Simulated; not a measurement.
# Sc6Bi4, PBEsol: a self-consistent calculation at fixed positions

Program: an electronic-structure code (development build), plane waves with its own PAW datasets. The cell is a known structure type with other elements put in, then strained and with its atoms displaced. It was generated, and needn't be a real material.

## Input

Lengths are in Å, energies in eV and positions fractional. Keys for the starting density, mixing and convergence are left out.

```yaml
crystal:
  lattice:
    - [7.949333, 0.106317, -0.064193]
    - [0.106317, 7.80106, 0.038786]
    - [-0.033894, 0.020479, 4.247926]
  atoms:
    - { symbol: Sc, position: [0.981422, 0.996705, 0.987634] }
    - { symbol: Sc, position: [0.478418, 0.511195, 0.010826] }
    - { symbol: Bi, position: [0.384954, 0.89577, 0.974674] }
    - { symbol: Bi, position: [0.104826, 0.388371, 0.020682] }
    - { symbol: Bi, position: [0.619624, 0.119722, 0.954452] }
    - { symbol: Bi, position: [0.855749, 0.618678, 0.974139] }
    - { symbol: Sc, position: [0.17842, 0.657978, 0.475994] }
    - { symbol: Sc, position: [0.336666, 0.170415, 0.504408] }
    - { symbol: Sc, position: [0.82571, 0.345155, 0.49737] }
    - { symbol: Sc, position: [0.684535, 0.821435, 0.514713] }
kpoints:
  mp_grid: { grid: [3, 3, 4], shift: [0.5, 0.0, 0.0] }
magnetization:
  spin_polarized: false
scf:
  occupations: { method: fermi_dirac }
  lower_state_search: "off"
hamiltonian:
  pseudopotentials: { kind: paw }
  xc: pbesol
basis:
  ecutwfc: 420
```

## Result

- Free energy: -61638.6334 eV per cell, -6163.8633 eV per atom (its zero depends on the PAW datasets)
- Energy extrapolated to zero smearing: -61638.4631 eV per cell
- Valence electrons: 126
- k-points at the start of the run: 19
- Spin: not polarised

Electrons near each atom are the smooth valence density's integral over a sphere (radii in Å: Sc 1.40, Bi 1.40). The spheres may overlap, only waves up to 11 Å⁻¹ are summed, and the values aren't ionic charges.

| Atom | Electrons |
|---|---|
| Sc 1 | 9.35 |
| Sc 2 | 9.39 |
| Bi 3 | 13.13 |
| Bi 4 | 13.12 |
| Bi 5 | 13.15 |
| Bi 6 | 13.16 |
| Sc 7 | 9.40 |
| Sc 8 | 9.44 |
| Sc 9 | 9.45 |
| Sc 10 | 9.48 |

Long-wave Fourier components of the smooth valence density, as its integral over the cell times exp(-iG·r), in electrons:

| h k l | d, Å | Re | Im |
|---|---|---|---|
| 1 0 0 | 7.946 | -1.23 | 2.97 |
| 0 1 0 | 7.799 | -1.60 | 0.70 |
| 1 1 0 | 5.643 | -18.4 | 0.11 |
| 1 -1 0 | 5.492 | -15.3 | 0.78 |
| 0 0 1 | 4.247 | 25.6 | 4.76 |
| 2 0 0 | 3.973 | -1.10 | 5.31 |
| 0 2 0 | 3.899 | 6.21 | -1.51 |
| 1 0 -1 | 3.771 | 4.15 | 4.18 |
| 0 1 1 | 3.746 | 0.93 | 5.51 |
| 1 0 1 | 3.721 | -4.62 | -1.98 |
| 0 1 -1 | 3.714 | 1.97 | -4.90 |
| 2 1 0 | 3.580 | -1.95 | -2.83 |
| 1 2 0 | 3.539 | 3.79 | 1.77 |
| 2 -1 0 | 3.502 | 6.56 | 4.99 |

This state isn't known to be the ground state.
